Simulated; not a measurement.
# Fe2O4, PBE: a self-consistent calculation at fixed positions

Program: an electronic-structure code (development build), plane waves with its own PAW datasets. The cell is a known structure type with other elements put in, at an estimated volume. It was generated, and needn't be a real material.

## Input

Lengths are in Å, energies in eV and positions fractional. Keys for the starting density, mixing and convergence are left out.

```yaml
crystal:
  lattice:
    - [4.577822, 0.0, 0.0]
    - [0.0, 4.577822, 0.0]
    - [0.0, 0.0, 2.60917]
  atoms:
    - { symbol: Fe, position: [0.0, 0.0, 0.0] }
    - { symbol: Fe, position: [0.5, 0.5, 0.5] }
    - { symbol: O, position: [0.3, 0.3, 0.0] }
    - { symbol: O, position: [0.2, 0.8, 0.5] }
    - { symbol: O, position: [0.7, 0.7, 0.0] }
    - { symbol: O, position: [0.8, 0.2, 0.5] }
kpoints:
  mp_grid: { grid: [4, 4, 7], shift: [0.0, 0.0, 0.0] }
magnetization:
  spin_polarized: false
scf:
  occupations: { method: fermi_dirac }
  lower_state_search: "off"
hamiltonian:
  pseudopotentials: { kind: paw }
  xc: pbe
total_charge: 1
basis:
  ecutwfc: 420
```

## Result

- Free energy: -11237.7261 eV per cell, -1872.9544 eV per atom (its zero depends on the PAW datasets)
- Energy extrapolated to zero smearing: -11237.6092 eV per cell
- Valence electrons: 55
- k-points at the start of the run: 24
- Spin: not polarised

Electrons near each atom are the smooth valence density's integral over a sphere (radii in Å: Fe 1.40, O 0.95). The spheres may overlap, only waves up to 11 Å⁻¹ are summed, and the values aren't ionic charges.

| Atom | Electrons |
|---|---|
| Fe 1 | 17.15 |
| Fe 2 | 17.15 |
| O 3 | 5.57 |
| O 4 | 5.57 |
| O 5 | 5.57 |
| O 6 | 5.57 |

Long-wave Fourier components of the smooth valence density, as its integral over the cell times exp(-iG·r), in electrons:

| h k l | d, Å | Re | Im |
|---|---|---|---|
| 1 1 0 | 3.237 | 25.0 | 0.00 |
| 1 -1 0 | 3.237 | 25.0 | 0.00 |
| 0 2 0 | 2.289 | 7.56 | 0.00 |
| 2 0 0 | 2.289 | 7.56 | 0.00 |
| 0 1 1 | 2.267 | 14.3 | 0.00 |
| 0 1 -1 | 2.267 | 14.3 | 0.00 |
| 1 0 1 | 2.267 | 14.3 | 0.00 |
| 1 0 -1 | 2.267 | 14.3 | 0.00 |
| 1 2 0 | 2.047 | 6.88 | 0.00 |
| 1 -2 0 | 2.047 | -6.88 | 0.00 |
| 2 1 0 | 2.047 | 6.88 | 0.00 |
| 2 -1 0 | 2.047 | -6.88 | 0.00 |
| 1 1 1 | 2.031 | -10.9 | 0.00 |
| 1 1 -1 | 2.031 | -10.9 | 0.00 |

This state isn't known to be the ground state.
